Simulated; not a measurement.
# Rb2Li2Co2O8, PBE: a self-consistent calculation at fixed positions

Program: an electronic-structure code (development build), plane waves with its own PAW datasets. The cell is a known structure type with other elements put in, at an estimated volume. It was generated, and needn't be a real material.

## Input

Lengths are in Å, energies in eV and positions fractional. Keys for the starting density, mixing and convergence are left out.

```yaml
crystal:
  lattice:
    - [2.70001693, 4.67656117, 0.0]
    - [-2.70001693, 4.67656117, 0.0]
    - [0.0, 0.0, 9.02144099]
  symmetry: { detect: false, time_reversal: true }
  atoms:
    - { symbol: Rb, position: [0.0, 0.0, 0.0] }
    - { symbol: Rb, position: [0.0, 0.0, 0.5] }
    - { symbol: Li, position: [0.3333, 0.3334, 0.182] }
    - { symbol: Li, position: [0.6666, 0.6667, 0.682] }
    - { symbol: Co, position: [0.3333, 0.3334, 0.7917], spin: 3.0 }
    - { symbol: Co, position: [0.6666, 0.6667, 0.2917], spin: -3.0 }
    - { symbol: O, position: [0.3333, 0.3334, 0.97] }
    - { symbol: O, position: [0.6666, 0.6667, 0.47] }
    - { symbol: O, position: [0.401, 0.964, 0.2349] }
    - { symbol: O, position: [0.036, 0.365, 0.7349] }
    - { symbol: O, position: [0.635, 0.401, 0.2349] }
    - { symbol: O, position: [0.599, 0.036, 0.7349] }
    - { symbol: O, position: [0.964, 0.635, 0.2349] }
    - { symbol: O, position: [0.365, 0.599, 0.7349] }
kpoints:
  mp_grid: { grid: [4, 4, 2], shift: [0.0, 0.0, 0.0] }
magnetization:
  spin_polarized: true
scf:
  occupations: { method: fermi_dirac }
  lower_state_search: standard
hamiltonian:
  pseudopotentials: { kind: paw }
  xc: pbe
basis:
  ecutwfc: 420
```

## Result

- Free energy: -21731.8577 eV per cell, -1552.2756 eV per atom (its zero depends on the PAW datasets)
- Energy extrapolated to zero smearing: -21731.7297 eV per cell
- Valence electrons: 106
- k-points at the start of the run: 20
- Spin: collinear
- Total spin moment of the cell: about -1.9 μB

Electrons near each atom are the smooth valence density's integral over a sphere (radii in Å: Rb 1.40, Li 1.40, Co 1.39, O 0.95). The spheres may overlap, only waves up to 11 Å⁻¹ are summed, and the values aren't ionic charges. The spin moments are the program's own, from other spheres that don't overlap.

| Atom | Electrons | Spin moment, μB |
|---|---|---|
| Rb 1 | 7.46 | 0.00 |
| Rb 2 | 7.46 | 0.00 |
| Li 3 | 3.87 | 0.00 |
| Li 4 | 3.87 | 0.00 |
| Co 5 | 20.35 | -0.46 |
| Co 6 | 20.35 | -0.46 |
| O 7 | 5.69 | -0.08 |
| O 8 | 5.69 | -0.08 |
| O 9 | 5.69 | -0.08 |
| O 10 | 5.69 | -0.08 |
| O 11 | 5.69 | -0.08 |
| O 12 | 5.69 | -0.08 |
| O 13 | 5.69 | -0.08 |
| O 14 | 5.69 | -0.08 |

Long-wave Fourier components of the smooth valence density, as its integral over the cell times exp(-iG·r), in electrons:

| h k l | d, Å | Re | Im |
|---|---|---|---|
| 0 1 0 | 4.677 | -15.0 | 0.01 |
| 1 0 0 | 4.677 | -15.0 | -0.01 |
| 1 1 0 | 4.677 | -15.0 | 0.00 |
| 0 0 2 | 4.511 | -37.1 | 8.81 |
| 0 1 1 | 4.152 | 25.7 | -16.3 |
| 0 1 -1 | 4.152 | -25.7 | -16.3 |
| 1 0 1 | 4.152 | 25.7 | -16.3 |
| 1 0 -1 | 4.152 | -25.7 | -16.3 |
| 1 1 1 | 4.152 | -25.7 | 16.3 |
| 1 1 -1 | 4.152 | 25.7 | 16.3 |
| 0 1 2 | 3.247 | 21.7 | -5.74 |
| 0 1 -2 | 3.247 | 21.7 | 5.73 |
| 1 0 2 | 3.247 | 21.7 | -5.73 |
| 1 0 -2 | 3.247 | 21.7 | 5.74 |

This state isn't known to be the ground state.
